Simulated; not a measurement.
# Cu3CdNa, r2SCAN0: a self-consistent calculation at fixed positions

Program: an electronic-structure code (development build), plane waves with its own PAW datasets. The cell is a crystal's, with a point defect. It was generated, and needn't be a real material.

## Input

Lengths are in Å, energies in eV and positions fractional. Keys for the starting density, mixing and convergence are left out.

```yaml
crystal:
  lattice:
    - [-0.060769, 3.721266, 3.608049]
    - [3.583141, 0.037228, 3.510053]
    - [3.571454, 3.611582, 0.048915]
  atoms:
    - { symbol: Cu, position: [0.373718, 0.375914, 0.379679], spin: 1.0 }
    - { symbol: Cu, position: [0.874306, 0.378834, 0.380472], spin: -1.0 }
    - { symbol: Cu, position: [0.374786, 0.365594, 0.880439], spin: 1.0 }
    - { symbol: Cd, position: [0.99828, 0.989574, 0.006674] }
    - { symbol: Na, position: [0.749478, 0.744637, 0.751012] }
kpoints:
  mp_grid: { grid: [3, 3, 3], shift: [0, 0, 0] }
magnetization:
  spin_polarized: true
scf:
  occupations: { method: gaussian, width: 0.0291 }
hamiltonian:
  pseudopotentials: { kind: paw }
  xc: r2scan0
basis:
  ecutwfc: 500
```

## Result

The hybrid ran on the mesh above. Its free energy and density were then corrected to a 4×5×5 mesh, by adding the change that an r2SCAN run showed between the two meshes.

- Free energy: -29642.2420 eV per cell, -5928.4484 eV per atom (its zero depends on the PAW datasets)
- Valence electrons: 86
- k-points at the start of the run: 14
- Spin: collinear
- Total spin moment of the cell: about 0.0 μB

Electrons near each atom are the smooth valence density's integral over a sphere (radii in Å: Cu 1.40, Cd 1.40, Na 1.40). The spheres may overlap, only waves up to 11 Å⁻¹ are summed, and the values aren't ionic charges. The spin moments are the program's own, from other spheres that don't overlap.

| Atom | Electrons | Spin moment, μB |
|---|---|---|
| Cu 1 | 18.44 | 0.04 |
| Cu 2 | 18.45 | 0.04 |
| Cu 3 | 18.44 | 0.05 |
| Cd 4 | 18.66 | 0.04 |
| Na 5 | 8.35 | 0.02 |

Long-wave Fourier components of the smooth valence density, as its integral over the cell times exp(-iG·r), in electrons:

| h k l | d, Å | Re | Im |
|---|---|---|---|
| 1 0 0 | 4.255 | 4.47 | -4.07 |
| 1 1 1 | 4.161 | 4.61 | 4.71 |
| 0 1 0 | 4.102 | -18.8 | -26.6 |
| 0 0 1 | 4.087 | 4.00 | -4.47 |
| 1 0 1 | 3.645 | 7.27 | -16.2 |
| 0 1 1 | 3.607 | 9.76 | 15.9 |
| 1 1 0 | 3.532 | 6.43 | 16.5 |
| 2 1 1 | 2.590 | 4.77 | 2.06 |
| 1 -1 0 | 2.589 | 31.7 | -1.84 |
| 1 0 -1 | 2.540 | 4.67 | 0.18 |
| 1 1 2 | 2.539 | 4.61 | -0.26 |
| 1 2 1 | 2.507 | 31.0 | 2.10 |
| 0 1 -1 | 2.486 | 30.9 | 0.71 |
| 2 0 1 | 2.230 | 19.2 | -14.8 |

This state isn't known to be the ground state.
